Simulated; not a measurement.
# TbAg, a composed functional: a self-consistent calculation at fixed positions

Program: an electronic-structure code (development build), plane waves with its own PAW datasets. The cell matches entry 1509555 of the Crystallography Open Database, at 0.976 times its volume per atom.

## Input

Lengths are in Å, energies in eV and positions fractional. Keys for the starting density, mixing and convergence are left out.

```yaml
crystal:
  lattice:
    - [3.58334973, 0.0, 0.0]
    - [0.0, 3.58334973, 0.0]
    - [0.0, 0.0, 3.59723869]
  atoms:
    - { symbol: Tb, position: [0.5, 0.5, 0.5] }
    - { symbol: Ag, position: [0.0, 0.0, 0.0] }
kpoints:
  mp_grid: { grid: [3, 3, 3], shift: [0, 0, 0] }
magnetization:
  spin_polarized: false
scf:
  occupations: { method: fermi_dirac }
hamiltonian:
  pseudopotentials: { kind: paw }
  xc: { preset: r2scan0, exx: 0.102 }
basis:
  ecutwfc: 500
```

## Result

The hybrid ran on the mesh above. Its free energy and density were then corrected to a 5×5×5 mesh, by adding the change that an r2SCAN run showed between the two meshes.

- Free energy: -17553.7680 eV per cell, -8776.8840 eV per atom (its zero depends on the PAW datasets)
- Valence electrons: 38
- Spin: not polarised

Electrons near each atom are the smooth valence density's integral over a sphere (radii in Å: Tb 1.40, Ag 1.40). The spheres may overlap, only waves up to 11 Å⁻¹ are summed, and the values aren't ionic charges.

| Atom | Electrons |
|---|---|
| Tb 1 | 16.72 |
| Ag 2 | 18.21 |

Long-wave Fourier components of the smooth valence density, as the integral over the cell of the density times exp(-iG·r), in electrons:

| h k l | d, Å | Re | Im |
|---|---|---|---|
| 0 0 1 | 3.597 | 1.22 | 0.00 |
| 0 1 0 | 3.583 | 1.20 | 0.00 |
| 1 0 0 | 3.583 | 1.20 | 0.00 |
| 0 1 1 | 2.539 | 20.9 | 0.00 |
| 0 1 -1 | 2.539 | 20.9 | 0.00 |
| 1 0 1 | 2.539 | 20.9 | 0.00 |
| 1 0 -1 | 2.539 | 20.9 | 0.00 |
| 1 1 0 | 2.534 | 20.9 | 0.00 |
| 1 -1 0 | 2.534 | 20.9 | 0.00 |
| 1 1 1 | 2.071 | 0.55 | 0.00 |
| 1 1 -1 | 2.071 | 0.55 | 0.00 |
| 1 -1 1 | 2.071 | 0.55 | 0.00 |
| 1 -1 -1 | 2.071 | 0.55 | 0.00 |
| 0 0 2 | 1.799 | 13.6 | 0.00 |

This state isn't known to be the ground state. Spin polarisation was switched off, and a magnetic state may lie much lower.
